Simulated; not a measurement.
# Na2Y2S4, r2SCAN: a self-consistent calculation at fixed positions

Program: an electronic-structure code (development build), plane waves with its own PAW datasets. The cell is a crystal's, with a point defect. It was generated, and needn't be a real material. It carries a charge of -2 e.

## Input

Lengths are in Å, energies in eV and positions fractional. Keys for the starting density, mixing and convergence are left out.

```yaml
crystal:
  lattice:
    - [5.991548, 3.298728, 0.166015]
    - [-2.08996, 3.459424, -0.036222]
    - [-1.874488, 1.207607, 6.490007]
  atoms:
    - { symbol: Na, position: [0.266893, 0.306604, 0.475699] }
    - { symbol: "Y", position: [0.743718, 0.85151, 0.489171] }
    - { symbol: "Y", position: [0.020306, 0.981129, 0.037417] }
    - { symbol: Na, position: [0.511386, 0.451897, 0.996558] }
    - { symbol: S, position: [0.081272, 0.613622, 0.75475] }
    - { symbol: S, position: [0.650602, 0.131659, 0.751224] }
    - { symbol: S, position: [0.413241, 0.778265, 0.329551] }
    - { symbol: S, position: [0.859975, 0.319083, 0.265824] }
kpoints:
  mp_grid: { grid: [3, 5, 3], shift: [0.5, 0.0, 0.0] }
magnetization:
  spin_polarized: false
scf:
  occupations: { method: fermi_dirac, width: 0.0215 }
  lower_state_search: "off"
hamiltonian:
  pseudopotentials: { kind: paw }
  xc: r2scan
total_charge: -2
basis:
  ecutwfc: 500
```

## Result

- Free energy: -14316.5883 eV per cell, -1789.5735 eV per atom (its zero depends on the PAW datasets)
- Energy extrapolated to zero smearing: -14316.5862 eV per cell
- Valence electrons: 66
- k-points at the start of the run: 23
- Spin: not polarised

Electrons near each atom are the smooth valence density's integral over a sphere (radii in Å: Na 1.40, Y 1.40, S 1.32). The spheres may overlap, only waves up to 11 Å⁻¹ are summed, and the values aren't ionic charges.

| Atom | Electrons |
|---|---|
| Na 1 | 8.64 |
| Y 2 | 9.38 |
| Y 3 | 8.99 |
| Na 4 | 8.32 |
| S 5 | 5.47 |
| S 6 | 5.52 |
| S 7 | 5.61 |
| S 8 | 5.70 |

Long-wave Fourier components of the smooth valence density, as the integral over the cell of the density times exp(-iG·r), in electrons:

| h k l | d, Å | Re | Im |
|---|---|---|---|
| 1 0 0 | 6.782 | 0.02 | 3.39 |
| 0 0 1 | 6.529 | -2.97 | -3.16 |
| 1 0 -1 | 5.029 | 3.84 | -0.06 |
| 1 0 1 | 4.434 | 1.47 | 0.29 |
| 0 1 0 | 3.876 | 0.05 | -2.69 |
| 0 1 1 | 3.840 | -2.49 | -2.41 |
| 1 -1 -1 | 3.457 | -1.58 | -6.75 |
| 2 0 0 | 3.391 | 1.52 | -1.31 |
| 1 -1 0 | 3.370 | 11.9 | 4.63 |
| 1 1 0 | 3.361 | 3.63 | 8.41 |
| 0 0 2 | 3.265 | 13.3 | 4.04 |
| 1 1 1 | 3.236 | 11.8 | -5.62 |
| 2 0 -1 | 3.176 | 13.1 | -5.28 |
| 1 0 -2 | 3.097 | -5.78 | 1.20 |

This state isn't known to be the ground state.
